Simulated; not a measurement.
# O2Tm2Se, PBE0: a self-consistent calculation at fixed positions

Program: an electronic-structure code (development build), plane waves with its own PAW datasets. The cell is a known structure type with other elements put in, at an estimated volume. It was generated, and needn't be a real material.

## Input

Lengths are in Å, energies in eV and positions fractional. Keys for the starting density, mixing and convergence are left out.

```yaml
crystal:
  lattice:
    - [3.805291, 0.0, 0.0]
    - [-1.902646, 3.295481, 0.0]
    - [0.0, 0.0, 6.766635]
  atoms:
    - { symbol: O, position: [0.3333, 0.6667, 0.62] }
    - { symbol: O, position: [0.6667, 0.3333, 0.38] }
    - { symbol: Tm, position: [0.3333, 0.6667, 0.29], spin: 2.0 }
    - { symbol: Tm, position: [0.6667, 0.3333, 0.71], spin: 2.0 }
    - { symbol: Se, position: [0.0, 0.0, 0.0] }
kpoints:
  mp_grid: { grid: [6, 6, 3], shift: [0, 0, 0] }
magnetization:
  spin_polarized: true
scf:
  occupations: { method: fermi_dirac }
hamiltonian:
  pseudopotentials: { kind: paw }
  xc: pbe0
basis:
  ecutwfc: 420
```

## Result

- Free energy: -32433.1750 eV per cell, -6486.6350 eV per atom (its zero depends on the PAW datasets)
- Energy extrapolated to zero smearing: -32433.1750 eV per cell
- Valence electrons: 74
- k-points at the start of the run: 34
- Spin: collinear
- Total spin moment of the cell: about 4.0 μB

Electrons near each atom are the smooth valence density's integral over a sphere (radii in Å: O 0.95, Tm 1.40, Se 1.40). The spheres may overlap, only waves up to 11 Å⁻¹ are summed, and the values aren't ionic charges. The spin moments are the program's own, from other spheres that don't overlap.

| Atom | Electrons | Spin moment, μB |
|---|---|---|
| O 1 | 5.76 | 0.00 |
| O 2 | 5.76 | 0.00 |
| Tm 3 | 20.79 | 1.98 |
| Tm 4 | 20.79 | 1.98 |
| Se 5 | 15.26 | 0.00 |

Long-wave Fourier components of the smooth valence density, as the integral over the cell of the density times exp(-iG·r), in electrons:

| h k l | d, Å | Re | Im |
|---|---|---|---|
| 0 0 1 | 6.767 | -3.92 | 0.00 |
| 0 0 2 | 3.383 | -16.6 | 0.00 |
| 0 1 0 | 3.296 | -9.70 | 0.00 |
| 1 0 0 | 3.296 | -9.70 | 0.00 |
| 1 -1 0 | 3.296 | -9.72 | 0.00 |
| 0 1 1 | 2.963 | 38.6 | 0.00 |
| 0 1 -1 | 2.963 | -2.43 | 0.00 |
| 1 0 1 | 2.963 | -2.43 | 0.00 |
| 1 0 -1 | 2.963 | 38.6 | 0.00 |
| 1 -1 1 | 2.963 | 38.6 | 0.00 |
| 1 -1 -1 | 2.963 | -2.41 | 0.00 |
| 0 1 2 | 2.361 | 15.9 | 0.00 |
| 0 1 -2 | 2.361 | 25.1 | 0.00 |
| 1 0 2 | 2.361 | 25.1 | 0.00 |

This state isn't known to be the ground state. A hybrid can settle in a wrong state on a partly filled d or f shell, so these values are doubtful.
